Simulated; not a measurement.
# MnKNa2O2, a composed functional: a self-consistent calculation at fixed positions

Program: an electronic-structure code (development build), plane waves with its own PAW datasets. The cell is a known structure type with other elements put in, at an estimated volume. It was generated, and needn't be a real material.

## Input

Lengths are in Å, energies in eV and positions fractional. Keys for the starting density, mixing and convergence are left out.

```yaml
crystal:
  lattice:
    - [0.0, 4.306939, 0.0]
    - [4.306939, 0.0, 0.0]
    - [2.15347, 2.15347, -5.420254]
  atoms:
    - { symbol: Mn, position: [0.0, 0.0, 0.0], spin: 4.5 }
    - { symbol: K, position: [0.581, 0.581, 0.838], spin: 0.0 }
    - { symbol: Na, position: [0.266, 0.766, 0.468], spin: 0.0 }
    - { symbol: Na, position: [0.766, 0.266, 0.468], spin: 0.0 }
    - { symbol: O, position: [0.833, 0.833, 0.334], spin: 0.0 }
    - { symbol: O, position: [0.159, 0.159, 0.682], spin: 0.0 }
kpoints:
  mp_grid: { grid: [3, 3, 2], shift: [0, 0, 0] }
magnetization:
  spin_polarized: true
scf:
  occupations: { method: methfessel_paxton, width: 0.0591 }
hamiltonian:
  pseudopotentials: { kind: paw }
  xc: { preset: r2scan0, exx: 0.051 }
basis:
  ecutwfc: 500
```

## Result

The hybrid ran on the mesh above. Its free energy and density were then corrected to a 5×5×4 mesh, by adding the change that an r2SCAN run showed between the two meshes.

- Free energy: -9562.5704 eV per cell, -1593.7617 eV per atom (its zero depends on the PAW datasets)
- Valence electrons: 54
- k-points at the start of the run: 8
- Spin: collinear
- Total spin moment of the cell: about 4.0 μB

Electrons near each atom are the smooth valence density's integral over a sphere (radii in Å: Mn 1.40, K 1.40, Na 1.40, O 0.95). The spheres may overlap, only waves up to 11 Å⁻¹ are summed, and the values aren't ionic charges. The spin moments are the program's own, from other spheres that don't overlap.

| Atom | Electrons | Spin moment, μB |
|---|---|---|
| Mn 1 | 15.23 | 3.06 |
| K 2 | 7.91 | -0.01 |
| Na 3 | 8.46 | 0.00 |
| Na 4 | 8.46 | 0.00 |
| O 5 | 5.74 | 0.06 |
| O 6 | 5.74 | 0.07 |

Long-wave Fourier components of the smooth valence density, as its integral over the cell times exp(-iG·r), in electrons:

| h k l | d, Å | Re | Im |
|---|---|---|---|
| 0 0 1 | 5.420 | -3.91 | 3.17 |
| 0 1 0 | 4.003 | 12.0 | 3.21 |
| 1 0 0 | 4.003 | 12.0 | 3.21 |
| 0 1 1 | 4.003 | 12.0 | -3.21 |
| 1 0 1 | 4.003 | 12.0 | -3.21 |
| 1 1 1 | 3.046 | 11.3 | 0.00 |
| 1 -1 0 | 3.046 | 11.3 | 0.00 |
| 0 1 2 | 2.768 | 0.96 | -4.01 |
| 0 1 -1 | 2.768 | 0.96 | 4.01 |
| 1 0 2 | 2.768 | 0.96 | -4.01 |
| 1 0 -1 | 2.768 | 0.96 | 4.01 |
| 0 0 2 | 2.710 | 14.6 | 9.62 |
| 1 -1 1 | 2.655 | 20.4 | 6.55 |
| 1 -1 -1 | 2.655 | 20.4 | -6.55 |

This state isn't known to be the ground state.
